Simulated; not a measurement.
# CuP, PBE +U: a self-consistent calculation at fixed positions

Program: an electronic-structure code (development build), plane waves with its own PAW datasets. The cell is a known structure type with other elements put in, at an estimated volume. It was generated, and needn't be a real material.

## Input

Lengths are in Å, energies in eV and positions fractional. Keys for the starting density, mixing and convergence are left out.

```yaml
crystal:
  lattice:
    - [0.0, 2.62269605, 2.62269605]
    - [2.62269605, 0.0, 2.62269605]
    - [2.62269605, 2.62269605, 0.0]
  atoms:
    - { symbol: Cu, position: [0.0, 0.0, 0.0], spin: 2.0 }
    - { symbol: P, position: [0.25, 0.25, 0.25] }
kpoints:
  mp_grid: { grid: [6, 6, 6], shift: [0.0, 0.0, 0.0] }
magnetization:
  spin_polarized: true
scf:
  occupations: { method: fermi_dirac }
hamiltonian:
  pseudopotentials: { kind: paw }
  xc: pbe
  hubbard:
    projectors: all-electron-ortho-atomic
    sites: [{ species: Cu, l: d, u_eff: 6.31 }]
basis:
  ecutwfc: 420
```

## Result

- Free energy: -7379.2988 eV per cell, -3689.6494 eV per atom (its zero depends on the PAW datasets)
- Energy extrapolated to zero smearing: -7379.2776 eV per cell
- Valence electrons: 24
- k-points at the start of the run: 16
- Spin: collinear, with every site's spin moment under 0.01 μB

Electrons near each atom are the smooth valence density's integral over a sphere (radii in Å: Cu 1.40, P 1.39). The spheres may overlap, only waves up to 11 Å⁻¹ are summed, and the values aren't ionic charges.

| Atom | Electrons |
|---|---|
| Cu 1 | 19.05 |
| P 2 | 4.43 |

Eigenvalues of the Hubbard occupation matrices (spin up; spin down):

- Cu 1 3d: 0.96 0.96 0.96 0.99 0.99; 0.96 0.96 0.96 0.99 0.99

Long-wave Fourier components of the smooth valence density, as its integral over the cell times exp(-iG·r), in electrons:

| h k l | d, Å | Re | Im |
|---|---|---|---|
| 0 0 1 | 3.028 | 14.6 | -1.72 |
| 0 1 0 | 3.028 | 14.6 | -1.72 |
| 1 0 0 | 3.028 | 14.6 | -1.72 |
| 1 1 1 | 3.028 | 14.6 | 1.72 |
| 0 1 1 | 2.623 | 12.4 | 0.00 |
| 1 0 1 | 2.623 | 12.4 | 0.00 |
| 1 1 0 | 2.623 | 12.4 | 0.00 |
| 0 1 -1 | 1.855 | 10.8 | 0.00 |
| 1 0 -1 | 1.855 | 10.8 | 0.00 |
| 1 1 2 | 1.855 | 10.8 | 0.00 |
| 1 2 1 | 1.855 | 10.8 | 0.00 |
| 1 -1 0 | 1.855 | 10.8 | 0.00 |
| 2 1 1 | 1.855 | 10.8 | 0.00 |
| 0 1 2 | 1.581 | 9.09 | -0.14 |

This state isn't known to be the ground state.
